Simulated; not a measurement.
# F4Cl4Sn4, PBE: a self-consistent calculation at fixed positions

Program: an electronic-structure code (development build), plane waves with its own PAW datasets. The cell is a slab in vacuum. It was generated, and needn't be a real material.

## Input

Lengths are in Å, energies in eV and positions fractional. Keys for the starting density, mixing and convergence are left out.

```yaml
crystal:
  lattice:
    - [11.60292, 0.0, 0.0]
    - [-0.027854, 4.312162, 0.0]
    - [0.0, 0.0, 21.15611085]
  atoms:
    - { symbol: F, position: [0.554189, 0.281257, 0.44985273] }
    - { symbol: F, position: [0.108765, 0.77377, 0.49804085] }
    - { symbol: F, position: [0.093267, 0.29903, 0.44735807] }
    - { symbol: F, position: [0.639601, 0.769554, 0.48164469] }
    - { symbol: Cl, position: [0.322233, 0.285823, 0.53809992] }
    - { symbol: Cl, position: [0.859347, 0.773289, 0.59345012] }
    - { symbol: Cl, position: [0.612779, 0.261761, 0.59822483] }
    - { symbol: Cl, position: [0.886751, 0.789428, 0.41180809] }
    - { symbol: Sn, position: [0.075062, 0.255904, 0.5491587] }
    - { symbol: Sn, position: [0.490275, 0.707611, 0.44220847] }
    - { symbol: Sn, position: [0.706595, 0.23619, 0.49736763] }
    - { symbol: Sn, position: [0.114564, 0.759146, 0.40177517] }
kpoints:
  mp_grid: { grid: [2, 4, 1], shift: [0.5, 0.0, 0.0] }
magnetization:
  spin_polarized: false
scf:
  occupations: { method: fermi_dirac }
  lower_state_search: "off"
hamiltonian:
  pseudopotentials: { kind: paw }
  xc: pbe
efield:
  axis: 3
  dipole_correction: true
  amplitude: 0.286
basis:
  ecutwfc: 420
```

## Result

- Free energy: -31652.5107 eV per cell, -2637.7092 eV per atom (its zero depends on the PAW datasets)
- Energy extrapolated to zero smearing: -31652.4989 eV per cell
- Valence electrons: 112
- k-points at the start of the run: 4
- Spin: not polarised

Electrons near each atom are the smooth valence density's integral over a sphere (radii in Å: F 0.96, Cl 1.28, Sn 1.40). The spheres may overlap, only waves up to 11 Å⁻¹ are summed, and the values aren't ionic charges.

| Atom | Electrons |
|---|---|
| F 1 | 6.80 |
| F 2 | 6.73 |
| F 3 | 6.72 |
| F 4 | 6.79 |
| Cl 5 | 6.10 |
| Cl 6 | 6.08 |
| Cl 7 | 6.18 |
| Cl 8 | 6.14 |
| Sn 9 | 11.88 |
| Sn 10 | 12.29 |
| Sn 11 | 12.25 |
| Sn 12 | 12.08 |

Long-wave Fourier components of the smooth valence density, as the integral over the cell of the density times exp(-iG·r), in electrons:

| h k l | d, Å | Re | Im |
|---|---|---|---|
| 0 0 1 | 21.156 | -102 | -8.27 |
| 1 0 0 | 11.603 | 6.56 | 4.82 |
| 0 0 2 | 10.578 | 76.2 | 14.3 |
| 1 0 1 | 10.173 | -9.43 | -5.45 |
| 1 0 -1 | 10.173 | 0.36 | -3.54 |
| 1 0 2 | 7.817 | 6.14 | 3.32 |
| 1 0 -2 | 7.817 | -7.14 | 4.23 |
| 0 0 3 | 7.052 | -43.6 | -17.0 |
| 1 0 3 | 6.026 | 2.21 | 1.75 |
| 1 0 -3 | 6.026 | 9.91 | -8.35 |
| 2 0 0 | 5.801 | 14.4 | -37.5 |
| 2 0 1 | 5.595 | -17.9 | 28.9 |
| 2 0 -1 | 5.595 | -7.29 | 41.5 |
| 0 0 4 | 5.289 | 14.6 | 16.2 |

This state isn't known to be the ground state.
